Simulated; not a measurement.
# Ba4Bi4Zn2, a composed functional: a self-consistent calculation at fixed positions

Program: an electronic-structure code (development build), plane waves with its own PAW datasets. The cell is strained, with displaced atoms. It was generated, and needn't be a real material.

## Input

Lengths are in Å, energies in eV and positions fractional. Keys for the starting density, mixing and convergence are left out.

```yaml
crystal:
  lattice:
    - [-0.011923, 0.02558, 7.036073]
    - [7.053703, -3.53777, 3.492856]
    - [7.099466, 3.604359, -3.516948]
  atoms:
    - { symbol: Ba, position: [0.28884, 0.097709, 0.674895] }
    - { symbol: Ba, position: [0.715133, 0.946156, 0.36564] }
    - { symbol: Ba, position: [0.161115, 0.702456, 0.028464] }
    - { symbol: Ba, position: [0.732172, 0.36082, 0.917293] }
    - { symbol: Bi, position: [0.2973, 0.814186, 0.413045] }
    - { symbol: Bi, position: [0.678904, 0.201157, 0.59033] }
    - { symbol: Bi, position: [0.28102, 0.378814, 0.883372] }
    - { symbol: Bi, position: [0.821197, 0.572498, 0.187152] }
    - { symbol: Zn, position: [0.226111, 0.494439, 0.458476] }
    - { symbol: Zn, position: [0.734139, 0.489323, 0.466212] }
kpoints:
  mp_grid: { grid: [2, 2, 2], shift: [0, 0, 0] }
magnetization:
  spin_polarized: false
scf:
  occupations: { method: fermi_dirac }
hamiltonian:
  pseudopotentials: { kind: paw }
  xc:
    exchange: pbe
    correlation: pbe
    exx: { coeff: 0.196, omega: 0.323 }
basis:
  ecutwfc: 420
```

## Result

The hybrid ran on the mesh above. Its free energy and density were then corrected to a 4×3×3 mesh, by adding the change that a PBE run showed between the two meshes.

- Free energy: -80055.3533 eV per cell, -8005.5353 eV per atom (its zero depends on the PAW datasets)
- Valence electrons: 124
- k-points at the start of the run: 8
- Spin: not polarised

Electrons near each atom are the smooth valence density's integral over a sphere (radii in Å: Ba 1.40, Bi 1.40, Zn 1.40). The spheres may overlap, only waves up to 11 Å⁻¹ are summed, and the values aren't ionic charges.

| Atom | Electrons |
|---|---|
| Ba 1 | 7.39 |
| Ba 2 | 7.37 |
| Ba 3 | 7.38 |
| Ba 4 | 7.42 |
| Bi 5 | 12.95 |
| Bi 6 | 13.15 |
| Bi 7 | 13.04 |
| Bi 8 | 13.10 |
| Zn 9 | 11.41 |
| Zn 10 | 11.21 |

Long-wave Fourier components of the smooth valence density, as its integral over the cell times exp(-iG·r), in electrons:

| h k l | d, Å | Re | Im |
|---|---|---|---|
| 0 1 1 | 7.076 | 22.2 | 6.33 |
| 0 0 1 | 6.419 | -23.0 | -4.68 |
| 0 1 0 | 6.370 | -27.6 | -5.30 |
| 1 0 -1 | 6.309 | -0.37 | 3.85 |
| 1 1 0 | 6.292 | 3.53 | 6.35 |
| 1 0 0 | 5.039 | -5.49 | -0.58 |
| 1 1 -1 | 5.003 | 1.00 | -0.04 |
| 1 1 1 | 4.113 | -19.8 | 7.97 |
| 1 0 -2 | 4.103 | -22.9 | -1.86 |
| 1 -1 -1 | 4.097 | 18.4 | -9.16 |
| 1 2 0 | 4.068 | 19.4 | 2.67 |
| 0 1 2 | 3.958 | -19.6 | -10.3 |
| 1 -1 -2 | 3.925 | 3.98 | -0.40 |
| 0 2 1 | 3.924 | -13.9 | -8.94 |

This state isn't known to be the ground state.
